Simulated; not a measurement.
# Cu2Al2O4, PBE: a self-consistent calculation at fixed positions

Program: an electronic-structure code (development build), plane waves with its own PAW datasets. The cell matches entry 9008313 of the Crystallography Open Database, at 0.975 times its volume per atom.

## Input

Lengths are in Å, energies in eV and positions fractional. Keys for the starting density, mixing and convergence are left out.

```yaml
crystal:
  lattice:
    - [1.416931, 2.454195, 0.0]
    - [-1.416931, 2.454195, 0.0]
    - [0.0, 0.0, 11.19762]
  atoms:
    - { symbol: Cu, position: [0.33333, 0.33334, 0.25] }
    - { symbol: Cu, position: [0.66666, 0.66667, 0.75] }
    - { symbol: Al, position: [0.0, 0.0, 0.0] }
    - { symbol: Al, position: [0.0, 0.0, 0.5] }
    - { symbol: O, position: [0.33333, 0.33334, 0.0859] }
    - { symbol: O, position: [0.66666, 0.66667, 0.5859] }
    - { symbol: O, position: [0.33333, 0.33334, 0.4141] }
    - { symbol: O, position: [0.66667, 0.66667, 0.9141] }
kpoints:
  mp_grid: { grid: [7, 7, 2], shift: [0.0, 0.0, 0.5] }
magnetization:
  spin_polarized: false
scf:
  occupations: { method: fermi_dirac }
  lower_state_search: "off"
hamiltonian:
  pseudopotentials: { kind: paw }
  xc: pbe
basis:
  ecutwfc: 420
```

## Result

- Free energy: -16601.4479 eV per cell, -2075.1810 eV per atom (its zero depends on the PAW datasets)
- Energy extrapolated to zero smearing: -16601.4479 eV per cell
- Valence electrons: 68
- k-points at the start of the run: 8
- Spin: not polarised

Electrons near each atom are the smooth valence density's integral over a sphere (radii in Å: Cu 1.40, Al 1.40, O 0.95). The spheres may overlap, only waves up to 11 Å⁻¹ are summed, and the values aren't ionic charges.

| Atom | Electrons |
|---|---|
| Cu 1 | 19.05 |
| Cu 2 | 19.05 |
| Al 3 | 4.07 |
| Al 4 | 4.07 |
| O 5 | 5.88 |
| O 6 | 5.88 |
| O 7 | 5.88 |
| O 8 | 5.88 |

Long-wave Fourier components of the smooth valence density, as its integral over the cell times exp(-iG·r), in electrons:

| h k l | d, Å | Re | Im |
|---|---|---|---|
| 0 0 2 | 5.599 | -20.7 | 0.00 |
| 0 0 4 | 2.799 | 19.5 | 0.00 |
| 0 1 0 | 2.454 | -20.6 | 0.00 |
| 1 0 0 | 2.454 | -20.6 | 0.00 |
| 1 1 0 | 2.454 | -20.6 | 0.00 |
| 0 1 1 | 2.397 | -29.0 | 0.00 |
| 0 1 -1 | 2.397 | 29.0 | 0.00 |
| 1 0 1 | 2.397 | -29.0 | 0.00 |
| 1 0 -1 | 2.397 | 29.0 | 0.00 |
| 1 1 1 | 2.397 | 29.0 | 0.00 |
| 1 1 -1 | 2.397 | -29.0 | 0.00 |
| 0 1 2 | 2.248 | 9.06 | 0.00 |
| 0 1 -2 | 2.248 | 9.06 | 0.00 |
| 1 0 2 | 2.248 | 9.06 | 0.00 |

This state isn't known to be the ground state.
